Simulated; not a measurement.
# F6CdPt, a composed functional: a self-consistent calculation at fixed positions

Program: an electronic-structure code (development build), plane waves with its own PAW datasets. The cell matches entry 1536607 of the Crystallography Open Database, at 1.018 times its volume per atom.

## Input

Lengths are in Å, energies in eV and positions fractional. Keys for the starting density, mixing and convergence are left out.

```yaml
crystal:
  lattice:
    - [5.148593, 0.0, 0.0]
    - [-2.574296, 4.458814, 0.0]
    - [-2.574296, 1.486271, 4.903466]
  atoms:
    - { symbol: F, position: [0.248, 0.085, 0.787] }
    - { symbol: F, position: [0.915, 0.376, 0.787] }
    - { symbol: F, position: [0.624, 0.752, 0.787] }
    - { symbol: F, position: [0.752, 0.915, 0.213] }
    - { symbol: F, position: [0.085, 0.624, 0.213] }
    - { symbol: F, position: [0.376, 0.248, 0.213] }
    - { symbol: Cd, position: [0.5, 0.5, 0.5] }
    - { symbol: Pt, position: [0.0, 0.0, 0.0] }
kpoints:
  mp_grid: { grid: [4, 4, 4], shift: [0.0, 0.0, 0.5] }
magnetization:
  spin_polarized: false
scf:
  occupations: { method: fermi_dirac, width: 0.0286 }
  lower_state_search: "off"
hamiltonian:
  pseudopotentials: { kind: paw }
  xc: { exchange: r2scan, correlation: pbe }
basis:
  ecutwfc: 500
```

## Result

- Free energy: -25659.5246 eV per cell, -3207.4406 eV per atom (its zero depends on the PAW datasets)
- Energy extrapolated to zero smearing: -25659.5246 eV per cell
- Valence electrons: 80
- k-points at the start of the run: 12
- Spin: not polarised

Electrons near each atom are the smooth valence density's integral over a sphere (radii in Å: F 0.96, Cd 1.40, Pt 1.40). The spheres may overlap, only waves up to 11 Å⁻¹ are summed, and the values aren't ionic charges.

| Atom | Electrons |
|---|---|
| F 1 | 6.78 |
| F 2 | 6.78 |
| F 3 | 6.78 |
| F 4 | 6.78 |
| F 5 | 6.78 |
| F 6 | 6.78 |
| Cd 7 | 18.55 |
| Pt 8 | 17.73 |

Long-wave Fourier components of the smooth valence density, as its integral over the cell times exp(-iG·r), in electrons:

| h k l | d, Å | Re | Im |
|---|---|---|---|
| 0 0 1 | 4.904 | 6.52 | 0.00 |
| 1 0 0 | 4.267 | -0.55 | 0.00 |
| 0 1 0 | 4.267 | -0.55 | 0.00 |
| 1 -1 -1 | 4.267 | -0.55 | 0.00 |
| 0 1 1 | 3.813 | 30.7 | 0.00 |
| 1 0 -1 | 3.813 | 30.7 | 0.00 |
| 1 -1 0 | 3.813 | 30.7 | 0.00 |
| 0 1 -1 | 2.837 | 21.2 | 0.00 |
| 1 0 1 | 2.837 | 21.2 | 0.00 |
| 1 -1 -2 | 2.837 | 21.2 | 0.00 |
| 1 1 0 | 2.574 | 6.63 | 0.00 |
| 2 -1 -1 | 2.574 | 6.63 | 0.00 |
| 1 -2 -1 | 2.574 | 6.63 | 0.00 |
| 0 1 2 | 2.456 | -3.54 | 0.00 |

This state isn't known to be the ground state.
